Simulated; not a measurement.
# Se2HgCs2, a composed functional: a self-consistent calculation at fixed positions

Program: an electronic-structure code (development build), plane waves with its own PAW datasets. The cell is a known structure type with other elements put in, at an estimated volume. It was generated, and needn't be a real material.

## Input

Lengths are in Å, energies in eV and positions fractional. Keys for the starting density, mixing and convergence are left out.

```yaml
crystal:
  lattice:
    - [0.0, 4.760875, 0.0]
    - [4.760875, 0.0, 0.0]
    - [2.380437, 2.380437, -7.940264]
  atoms:
    - { symbol: Se, position: [0.136, 0.136, 0.728] }
    - { symbol: Se, position: [0.864, 0.864, 0.272] }
    - { symbol: Hg, position: [0.0, 0.0, 0.0] }
    - { symbol: Cs, position: [0.343, 0.343, 0.314] }
    - { symbol: Cs, position: [0.657, 0.657, 0.686] }
kpoints:
  mp_grid: { grid: [4, 4, 3], shift: [0.0, 0.0, 0.5] }
magnetization:
  spin_polarized: false
scf:
  occupations: { method: fermi_dirac }
  lower_state_search: "off"
hamiltonian:
  pseudopotentials: { kind: paw }
  xc: { exchange: { slater: 0.88, b88: 0.12 }, correlation: pbe }
basis:
  ecutwfc: 420
```

## Result

- Free energy: -35148.4017 eV per cell, -7029.6803 eV per atom (its zero depends on the PAW datasets)
- Energy extrapolated to zero smearing: -35148.4016 eV per cell
- Valence electrons: 70
- k-points at the start of the run: 17
- Spin: not polarised

Electrons near each atom are the smooth valence density's integral over a sphere (radii in Å: Se 1.40, Hg 1.40, Cs 1.40). The spheres may overlap, only waves up to 11 Å⁻¹ are summed, and the values aren't ionic charges.

| Atom | Electrons |
|---|---|
| Se 1 | 15.43 |
| Se 2 | 15.43 |
| Hg 3 | 19.14 |
| Cs 4 | 6.70 |
| Cs 5 | 6.70 |

Long-wave Fourier components of the smooth valence density, as its integral over the cell times exp(-iG·r), in electrons:

| h k l | d, Å | Re | Im |
|---|---|---|---|
| 0 0 1 | 7.940 | 8.42 | 0.00 |
| 0 1 0 | 4.560 | 27.8 | 0.00 |
| 0 1 1 | 4.560 | 27.8 | 0.00 |
| 1 0 0 | 4.560 | 27.8 | 0.00 |
| 1 0 1 | 4.560 | 27.8 | 0.00 |
| 0 0 2 | 3.970 | -16.3 | 0.00 |
| 0 1 2 | 3.540 | 1.71 | 0.00 |
| 1 0 2 | 3.540 | 1.71 | 0.00 |
| 0 1 -1 | 3.540 | 1.71 | 0.00 |
| 1 0 -1 | 3.540 | 1.71 | 0.00 |
| 1 1 1 | 3.366 | 44.2 | 0.00 |
| 1 -1 0 | 3.366 | 44.2 | 0.00 |
| 1 1 0 | 3.099 | 7.18 | 0.00 |
| 1 1 2 | 3.099 | 7.18 | 0.00 |

This state isn't known to be the ground state.
